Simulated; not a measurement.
# CeSi2Cr2C, PBE: a self-consistent calculation at fixed positions

Program: an electronic-structure code (development build), plane waves with its own PAW datasets. The cell is strained, with displaced atoms. It was generated, and needn't be a real material.

## Input

Lengths are in Å, energies in eV and positions fractional. Keys for the starting density, mixing and convergence are left out.

```yaml
crystal:
  lattice:
    - [3.978421, 0.017704, 0.01276]
    - [0.017704, 4.005668, -0.02551]
    - [0.016806, -0.033601, 5.29119]
  atoms:
    - { symbol: Ce, position: [0.995304, 0.980392, 0.956164] }
    - { symbol: Si, position: [0.490738, 0.50765, 0.217448] }
    - { symbol: Si, position: [0.47142, 0.539056, 0.803247] }
    - { symbol: Cr, position: [0.011926, 0.493023, 0.521708] }
    - { symbol: Cr, position: [0.513817, 0.066447, 0.485902] }
    - { symbol: C, position: [0.998457, 0.998511, 0.546358] }
kpoints:
  mp_grid: { grid: [5, 5, 4], shift: [0.0, 0.5, 0.0] }
magnetization:
  spin_polarized: false
scf:
  occupations: { method: fermi_dirac }
  lower_state_search: "off"
hamiltonian:
  pseudopotentials: { kind: paw }
  xc: pbe
basis:
  ecutwfc: 420
```

## Result

- Free energy: -14854.9837 eV per cell, -2475.8306 eV per atom (its zero depends on the PAW datasets)
- Energy extrapolated to zero smearing: -14854.8722 eV per cell
- Valence electrons: 52
- k-points at the start of the run: 51
- Spin: not polarised

Electrons near each atom are the smooth valence density's integral over a sphere (radii in Å: Ce 1.40, Si 1.40, Cr 1.40, C 1.06). The spheres may overlap, only waves up to 11 Å⁻¹ are summed, and the values aren't ionic charges.

| Atom | Electrons |
|---|---|
| Ce 1 | 9.64 |
| Si 2 | 3.78 |
| Si 3 | 3.87 |
| Cr 4 | 14.02 |
| Cr 5 | 13.97 |
| C 6 | 4.02 |

Long-wave Fourier components of the smooth valence density, as its integral over the cell times exp(-iG·r), in electrons:

| h k l | d, Å | Re | Im |
|---|---|---|---|
| 0 0 1 | 5.291 | -17.6 | 3.84 |
| 0 1 0 | 4.005 | 4.87 | -3.52 |
| 1 0 0 | 3.978 | 5.83 | -0.13 |
| 0 1 -1 | 3.213 | 3.31 | 5.11 |
| 1 0 1 | 3.190 | 2.09 | 4.32 |
| 0 1 1 | 3.174 | 1.76 | 5.20 |
| 1 0 -1 | 3.170 | 1.50 | -4.50 |
| 1 1 0 | 2.835 | -8.78 | 5.37 |
| 1 -1 0 | 2.810 | -9.49 | -1.77 |
| 0 0 2 | 2.645 | 20.1 | 0.14 |
| 1 1 -1 | 2.504 | 16.4 | -4.72 |
| 1 -1 1 | 2.496 | 16.6 | 2.39 |
| 1 1 1 | 2.494 | 16.8 | -2.95 |
| 1 -1 -1 | 2.468 | 17.3 | 0.63 |

This state isn't known to be the ground state.
